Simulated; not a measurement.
# IYbBi2O4, PBE: a self-consistent calculation at fixed positions

Program: an electronic-structure code (development build), plane waves with its own PAW datasets. The cell is strained, with displaced atoms. It was generated, and needn't be a real material.

## Input

Lengths are in Å, energies in eV and positions fractional. Keys for the starting density, mixing and convergence are left out.

```yaml
crystal:
  lattice:
    - [3.93085, 0.010117, 0.020964]
    - [0.010117, 3.954375, -0.017761]
    - [0.051655, -0.043763, 9.732385]
  atoms:
    - { symbol: I, position: [0.945578, 0.020277, 0.51835] }
    - { symbol: Yb, position: [0.98624, 0.98769, 0.958451] }
    - { symbol: Bi, position: [0.495366, 0.536469, 0.73553] }
    - { symbol: Bi, position: [0.543504, 0.501924, 0.257947] }
    - { symbol: O, position: [0.519624, 0.983251, 0.869184] }
    - { symbol: O, position: [0.008835, 0.462808, 0.854865] }
    - { symbol: O, position: [0.461087, 0.998593, 0.135998] }
    - { symbol: O, position: [0.001967, 0.533758, 0.147254] }
kpoints:
  mp_grid: { grid: [5, 5, 2], shift: [0.5, 0.5, 0.0] }
magnetization:
  spin_polarized: false
scf:
  occupations: { method: fermi_dirac }
  lower_state_search: "off"
hamiltonian:
  pseudopotentials: { kind: paw }
  xc: pbe
basis:
  ecutwfc: 420
```

## Result

- Free energy: -48372.9678 eV per cell, -6046.6210 eV per atom (its zero depends on the PAW datasets)
- Energy extrapolated to zero smearing: -48372.8304 eV per cell
- Valence electrons: 95
- k-points at the start of the run: 26
- Spin: not polarised

Electrons near each atom are the smooth valence density's integral over a sphere (radii in Å: I 1.40, Yb 1.40, Bi 1.40, O 0.95). The spheres may overlap, only waves up to 11 Å⁻¹ are summed, and the values aren't ionic charges.

| Atom | Electrons |
|---|---|
| I 1 | 15.12 |
| Yb 2 | 22.23 |
| Bi 3 | 12.68 |
| Bi 4 | 12.72 |
| O 5 | 5.74 |
| O 6 | 5.71 |
| O 7 | 5.55 |
| O 8 | 5.60 |

Long-wave Fourier components of the smooth valence density, as its integral over the cell times exp(-iG·r), in electrons:

| h k l | d, Å | Re | Im |
|---|---|---|---|
| 0 0 1 | 9.732 | 19.2 | 7.45 |
| 0 0 2 | 4.866 | 4.56 | 6.02 |
| 0 1 0 | 3.954 | 11.7 | 2.71 |
| 1 0 0 | 3.931 | 11.1 | 7.14 |
| 0 1 -1 | 3.675 | 8.80 | -3.27 |
| 1 0 1 | 3.658 | 8.05 | 2.52 |
| 0 1 1 | 3.652 | 7.29 | 9.18 |
| 1 0 -1 | 3.631 | 6.68 | -8.69 |
| 0 0 3 | 3.244 | -10.8 | 16.6 |
| 0 1 -2 | 3.082 | 40.6 | -8.54 |
| 1 0 2 | 3.074 | 36.3 | 9.43 |
| 0 1 2 | 3.055 | 42.1 | 4.43 |
| 1 0 -2 | 3.042 | 39.2 | -3.62 |
| 1 1 0 | 2.795 | 21.9 | 0.30 |

This state isn't known to be the ground state.
